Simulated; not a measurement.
# TlCs3F5, PBE: a self-consistent calculation at fixed positions

Program: an electronic-structure code (development build), plane waves with its own PAW datasets. The cell is a crystal's, with a point defect. It was generated, and needn't be a real material.

## Input

Lengths are in Å, energies in eV and positions fractional. Keys for the starting density, mixing and convergence are left out.

```yaml
crystal:
  lattice:
    - [-0.124888, 4.92781, 4.896648]
    - [4.642756, -0.022562, 4.794322]
    - [4.769542, 4.95227, -0.149349]
  atoms:
    - { symbol: Tl, position: [0.012374, 0.013419, 0.96356] }
    - { symbol: Cs, position: [0.49777, 0.493231, 0.511343] }
    - { symbol: Cs, position: [0.242685, 0.256823, 0.252927] }
    - { symbol: Cs, position: [0.746109, 0.769085, 0.744153] }
    - { symbol: F, position: [0.21334, 0.240463, 0.799299] }
    - { symbol: F, position: [0.802597, 0.795878, 0.215426] }
    - { symbol: F, position: [0.782607, 0.200039, 0.213135] }
    - { symbol: F, position: [0.222536, 0.793463, 0.797758] }
    - { symbol: F, position: [0.221281, 0.761633, 0.221328] }
kpoints:
  mp_grid: { grid: [3, 3, 3], shift: [0.5, 0.0, 0.5] }
magnetization:
  spin_polarized: false
scf:
  occupations: { method: fermi_dirac }
  lower_state_search: "off"
hamiltonian:
  pseudopotentials: { kind: paw }
  xc: pbe
basis:
  ecutwfc: 420
```

## Result

- Free energy: -32502.6960 eV per cell, -3611.4107 eV per atom (its zero depends on the PAW datasets)
- Energy extrapolated to zero smearing: -32502.6380 eV per cell
- Valence electrons: 75
- k-points at the start of the run: 14
- Spin: not polarised

Electrons near each atom are the smooth valence density's integral over a sphere (radii in Å: Tl 1.40, Cs 1.40, F 0.96). The spheres may overlap, only waves up to 11 Å⁻¹ are summed, and the values aren't ionic charges.

| Atom | Electrons |
|---|---|
| Tl 1 | 11.74 |
| Cs 2 | 6.73 |
| Cs 3 | 6.67 |
| Cs 4 | 6.67 |
| F 5 | 6.70 |
| F 6 | 6.69 |
| F 7 | 6.69 |
| F 8 | 6.80 |
| F 9 | 6.67 |

Long-wave Fourier components of the smooth valence density, as its integral over the cell times exp(-iG·r), in electrons:

| h k l | d, Å | Re | Im |
|---|---|---|---|
| 0 0 1 | 5.749 | 11.7 | -4.15 |
| 1 0 0 | 5.712 | 11.7 | -7.63 |
| 0 1 0 | 5.549 | 11.2 | 5.25 |
| 1 1 1 | 5.516 | 13.0 | -6.29 |
| 1 0 1 | 4.951 | 24.0 | -3.48 |
| 1 1 0 | 4.915 | 12.0 | 1.95 |
| 0 1 1 | 4.764 | 12.5 | 0.78 |
| 1 0 -1 | 3.513 | 4.49 | -2.01 |
| 0 1 -1 | 3.505 | 14.4 | 0.07 |
| 2 1 1 | 3.472 | 15.5 | -0.49 |
| 1 1 2 | 3.433 | 15.5 | -3.26 |
| 1 -1 0 | 3.433 | 14.7 | 0.62 |
| 1 2 1 | 3.335 | 4.70 | 3.90 |
| 1 1 -1 | 3.009 | -1.25 | 3.33 |

This state isn't known to be the ground state.
